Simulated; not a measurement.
# CsMg2Sb2, PBE with spin-orbit coupling: a self-consistent calculation at fixed positions

Program: an electronic-structure code (development build), plane waves with its own PAW datasets. The cell is a known structure type with other elements put in, at an estimated volume. It was generated, and needn't be a real material.

## Input

Lengths are in Å, energies in eV and positions fractional. Keys for the starting density, mixing and convergence are left out.

```yaml
crystal:
  lattice:
    - [0.0, 4.227495, 0.0]
    - [4.227495, 0.0, 0.0]
    - [2.113747, 2.113747, -7.699298]
  atoms:
    - { symbol: Cs, position: [0.0, 0.0, 0.0] }
    - { symbol: Mg, position: [0.75, 0.25, 0.5] }
    - { symbol: Mg, position: [0.25, 0.75, 0.5] }
    - { symbol: Sb, position: [0.37, 0.37, 0.26] }
    - { symbol: Sb, position: [0.63, 0.63, 0.74] }
kpoints:
  mp_grid: { grid: [5, 5, 3], shift: [0.5, 0.5, 0.0] }
magnetization:
  noncollinear: true
  spin_orbit: true
scf:
  occupations: { method: fermi_dirac, width: 0.0295 }
hamiltonian:
  pseudopotentials: { kind: paw_fr }
  xc: pbe
basis:
  ecutwfc: 420
```

## Result

- Free energy: -22497.7986 eV per cell, -4499.5597 eV per atom (its zero depends on the PAW datasets)
- Energy extrapolated to zero smearing: -22497.7950 eV per cell
- Valence electrons: 59
- k-points at the start of the run: 24
- Spin: spinor wavefunctions, with every site's spin moment under 0.01 μB

Electrons near each atom are the smooth valence density's integral over a sphere (radii in Å: Cs 1.40, Mg 1.40, Sb 1.40). The spheres may overlap, only waves up to 11 Å⁻¹ are summed, and the values aren't ionic charges.

| Atom | Electrons |
|---|---|
| Cs 1 | 6.74 |
| Mg 2 | 9.10 |
| Mg 3 | 9.10 |
| Sb 4 | 13.24 |
| Sb 5 | 13.24 |

Long-wave Fourier components of the smooth valence density, as its integral over the cell times exp(-iG·r), in electrons:

| h k l | d, Å | Re | Im |
|---|---|---|---|
| 0 0 1 | 7.699 | -12.9 | 0.00 |
| 0 1 0 | 4.077 | -10.4 | 0.00 |
| 0 1 1 | 4.077 | -10.4 | 0.00 |
| 1 0 0 | 4.077 | -10.4 | 0.00 |
| 1 0 1 | 4.077 | -10.4 | 0.00 |
| 0 0 2 | 3.850 | -1.08 | 0.00 |
| 0 1 2 | 3.263 | 18.2 | 0.00 |
| 1 0 2 | 3.263 | 18.2 | 0.00 |
| 0 1 -1 | 3.263 | 18.2 | 0.00 |
| 1 0 -1 | 3.263 | 18.2 | 0.00 |
| 1 1 1 | 2.989 | 6.58 | 0.00 |
| 1 -1 0 | 2.989 | 6.58 | 0.00 |
| 1 1 0 | 2.787 | 15.2 | 0.00 |
| 1 1 2 | 2.787 | 15.2 | 0.00 |

This state isn't known to be the ground state.
